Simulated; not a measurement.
# Br2N2Zr2, r2SCAN +U: a self-consistent calculation at fixed positions

Program: an electronic-structure code (development build), plane waves with its own PAW datasets. The cell is a known structure type with other elements put in, at an estimated volume. It was generated, and needn't be a real material.

## Input

Lengths are in Å, energies in eV and positions fractional. Keys for the starting density, mixing and convergence are left out.

```yaml
crystal:
  lattice:
    - [1.869053, 3.237294, 0.0]
    - [-1.869053, 3.237294, 0.0]
    - [0.0, -2.158196, 9.567507]
  atoms:
    - { symbol: Br, position: [0.3868, 0.3868, 0.1604] }
    - { symbol: Br, position: [0.6132, 0.6132, 0.8396] }
    - { symbol: "N", position: [0.2039, 0.2039, 0.6117] }
    - { symbol: "N", position: [0.7961, 0.7961, 0.3883] }
    - { symbol: Zr, position: [0.1194, 0.1194, 0.3582] }
    - { symbol: Zr, position: [0.8806, 0.8806, 0.6418] }
kpoints:
  mp_grid: { grid: [6, 6, 2], shift: [0.5, 0.5, 0.5] }
magnetization:
  spin_polarized: false
scf:
  occupations: { method: fermi_dirac }
  lower_state_search: "off"
hamiltonian:
  pseudopotentials: { kind: paw }
  xc: r2scan
  hubbard:
    projectors: all-electron-ortho-atomic
    sites: [{ species: Zr, l: d, u_eff: 7.35 }]
total_charge: -2
basis:
  ecutwfc: 500
```

## Result

- Free energy: -14719.2766 eV per cell, -2453.2128 eV per atom (its zero depends on the PAW datasets)
- Energy extrapolated to zero smearing: -14719.2258 eV per cell
- Valence electrons: 50
- k-points at the start of the run: 21
- Spin: not polarised

Electrons near each atom are the smooth valence density's integral over a sphere (radii in Å: Br 1.40, N 1.02, Zr 1.40). The spheres may overlap, only waves up to 11 Å⁻¹ are summed, and the values aren't ionic charges.

| Atom | Electrons |
|---|---|
| Br 1 | 6.39 |
| Br 2 | 6.39 |
| N 3 | 5.10 |
| N 4 | 5.10 |
| Zr 5 | 10.30 |
| Zr 6 | 10.30 |

Eigenvalues of the Hubbard occupation matrices (for one spin):

- Zr 5 4d: 0.18 0.18 0.22 0.40 0.41
- Zr 6 4d: 0.18 0.18 0.22 0.40 0.41

Long-wave Fourier components of the smooth valence density, as its integral over the cell times exp(-iG·r), in electrons:

| h k l | d, Å | Re | Im |
|---|---|---|---|
| 0 0 1 | 9.568 | -14.5 | 0.00 |
| 0 0 2 | 4.784 | -6.31 | 0.00 |
| 1 0 0 | 3.217 | 6.37 | 0.00 |
| 0 1 0 | 3.217 | 6.37 | 0.00 |
| 1 1 -1 | 3.217 | 6.36 | 0.00 |
| 0 0 3 | 3.189 | 8.83 | 0.00 |
| 1 0 -1 | 3.158 | -4.54 | 0.00 |
| 0 1 -1 | 3.158 | -4.54 | 0.00 |
| 1 1 0 | 3.158 | -4.53 | 0.00 |
| 1 0 1 | 2.951 | -13.9 | 0.00 |
| 0 1 1 | 2.951 | -13.9 | 0.00 |
| 1 1 -2 | 2.951 | -13.9 | 0.00 |
| 1 0 -2 | 2.820 | 2.53 | 0.00 |
| 0 1 -2 | 2.820 | 2.53 | 0.00 |

A later search on this cell and these settings reached a state 64 meV per atom lower, so the state above isn't the ground state.
